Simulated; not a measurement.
# Cu2Si2Ho2, PBE: a self-consistent calculation at fixed positions

Program: an electronic-structure code (development build), plane waves with its own PAW datasets. The cell matches entry 1542218 of the Crystallography Open Database, at 0.973 times its volume per atom.

## Input

Lengths are in Å, energies in eV and positions fractional. Keys for the starting density, mixing and convergence are left out.

```yaml
crystal:
  lattice:
    - [4.09907235, 0.0, 0.0]
    - [-2.04953617, 3.54990366, 0.0]
    - [0.0, 0.0, 7.28757001]
  atoms:
    - { symbol: Cu, position: [0.3333, 0.6667, 0.25], spin: 1.0 }
    - { symbol: Cu, position: [0.6666, 0.3333, 0.75], spin: -1.0 }
    - { symbol: Si, position: [0.3333, 0.6667, 0.75] }
    - { symbol: Si, position: [0.6666, 0.3333, 0.25] }
    - { symbol: Ho, position: [0.0, 0.0, 0.0], spin: 4.0 }
    - { symbol: Ho, position: [0.0, 0.0, 0.5], spin: -4.0 }
kpoints:
  mp_grid: { grid: [5, 5, 3], shift: [0.0, 0.0, 0.5] }
magnetization:
  spin_polarized: true
scf:
  occupations: { method: fermi_dirac, width: 0.101 }
hamiltonian:
  pseudopotentials: { kind: paw }
  xc: pbe
basis:
  ecutwfc: 420
```

## Result

- Free energy: -37164.0923 eV per cell, -6194.0154 eV per atom (its zero depends on the PAW datasets)
- Energy extrapolated to zero smearing: -37163.9914 eV per cell
- Valence electrons: 88
- k-points at the start of the run: 38
- Spin: collinear
- Total spin moment of the cell: about 0.0 μB

Electrons near each atom are the smooth valence density's integral over a sphere (radii in Å: Cu 1.40, Si 1.40, Ho 1.40). The spheres may overlap, only waves up to 11 Å⁻¹ are summed, and the values aren't ionic charges. The spin moments are the program's own, from other spheres that don't overlap.

| Atom | Electrons | Spin moment, μB |
|---|---|---|
| Cu 1 | 18.87 | 0.00 |
| Cu 2 | 18.87 | 0.00 |
| Si 3 | 3.56 | 0.00 |
| Si 4 | 3.56 | 0.00 |
| Ho 5 | 18.91 | 3.69 |
| Ho 6 | 18.91 | -3.69 |

Long-wave Fourier components of the smooth valence density, as its integral over the cell times exp(-iG·r), in electrons:

| h k l | d, Å | Re | Im |
|---|---|---|---|
| 0 0 2 | 3.644 | -4.55 | 0.00 |
| 0 1 0 | 3.550 | 12.7 | 0.00 |
| 1 0 0 | 3.550 | 12.7 | -0.01 |
| 1 -1 0 | 3.550 | 12.7 | -0.01 |
| 0 1 1 | 3.191 | 23.6 | 0.00 |
| 0 1 -1 | 3.191 | -23.6 | 0.00 |
| 1 0 1 | 3.191 | -23.6 | -0.01 |
| 1 0 -1 | 3.191 | 23.6 | 0.01 |
| 1 -1 1 | 3.191 | 23.6 | 0.01 |
| 1 -1 -1 | 3.191 | -23.6 | -0.01 |
| 0 1 2 | 2.543 | 37.7 | 0.00 |
| 0 1 -2 | 2.543 | 37.7 | 0.00 |
| 1 0 2 | 2.543 | 37.7 | 0.00 |
| 1 0 -2 | 2.543 | 37.7 | 0.00 |

This state isn't known to be the ground state. An open f shell has many self-consistent states, and a run often ends in a higher one.
